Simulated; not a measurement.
# PdI2Cs2Br4, PBE: a self-consistent calculation at fixed positions

Program: an electronic-structure code (development build), plane waves with its own PAW datasets. The cell is strained, with displaced atoms. It was generated, and needn't be a real material.

## Input

Lengths are in Å, energies in eV and positions fractional. Keys for the starting density, mixing and convergence are left out.

```yaml
crystal:
  lattice:
    - [-4.14007, 4.087912, 4.425684]
    - [4.222489, -4.082651, 4.497782]
    - [4.168533, 4.111114, -4.420767]
  atoms:
    - { symbol: Pd, position: [0.996149, 0.005031, 0.995693] }
    - { symbol: I, position: [0.332727, 0.314843, 0.968739] }
    - { symbol: I, position: [0.666278, 0.659247, 0.002481] }
    - { symbol: Cs, position: [0.755611, 0.279373, 0.512263] }
    - { symbol: Cs, position: [0.264677, 0.727906, 0.491725] }
    - { symbol: Br, position: [0.216532, 0.221782, 0.385712] }
    - { symbol: Br, position: [0.201848, 0.777487, 0.986895] }
    - { symbol: Br, position: [0.77295, 0.794981, 0.598729] }
    - { symbol: Br, position: [0.820508, 0.224106, 0.033429] }
kpoints:
  mp_grid: { grid: [3, 3, 3], shift: [0.0, 0.0, 0.0] }
magnetization:
  spin_polarized: false
scf:
  occupations: { method: fermi_dirac }
  lower_state_search: "off"
hamiltonian:
  pseudopotentials: { kind: paw }
  xc: pbe
basis:
  ecutwfc: 420
```

## Result

- Free energy: -44480.7661 eV per cell, -4942.3073 eV per atom (its zero depends on the PAW datasets)
- Energy extrapolated to zero smearing: -44480.7564 eV per cell
- Valence electrons: 98
- k-points at the start of the run: 14
- Spin: not polarised

Electrons near each atom are the smooth valence density's integral over a sphere (radii in Å: Pd 1.40, I 1.40, Cs 1.40, Br 1.40). The spheres may overlap, only waves up to 11 Å⁻¹ are summed, and the values aren't ionic charges.

| Atom | Electrons |
|---|---|
| Pd 1 | 17.56 |
| I 2 | 15.01 |
| I 3 | 15.01 |
| Cs 4 | 6.69 |
| Cs 5 | 6.69 |
| Br 6 | 6.21 |
| Br 7 | 6.08 |
| Br 8 | 6.19 |
| Br 9 | 6.19 |

Long-wave Fourier components of the smooth valence density, as its integral over the cell times exp(-iG·r), in electrons:

| h k l | d, Å | Re | Im |
|---|---|---|---|
| 0 1 0 | 6.169 | 4.55 | -1.69 |
| 1 0 -1 | 6.057 | 7.88 | 1.27 |
| 1 0 0 | 6.040 | 7.00 | 0.12 |
| 0 1 -1 | 6.034 | 9.02 | -1.06 |
| 0 0 1 | 5.884 | 34.0 | 2.08 |
| 1 -1 0 | 5.844 | 33.6 | 0.70 |
| 1 1 -1 | 4.461 | 10.9 | -0.38 |
| 1 -1 -1 | 4.195 | 33.2 | -4.32 |
| 1 -1 1 | 4.099 | 34.4 | 0.85 |
| 1 1 0 | 3.579 | 9.09 | -2.24 |
| 0 2 -1 | 3.567 | 10.5 | -3.70 |
| 1 1 -2 | 3.532 | 16.0 | 0.35 |
| 2 0 -1 | 3.526 | 12.3 | 0.75 |
| 0 1 1 | 3.474 | 0.64 | -1.55 |

This state isn't known to be the ground state.
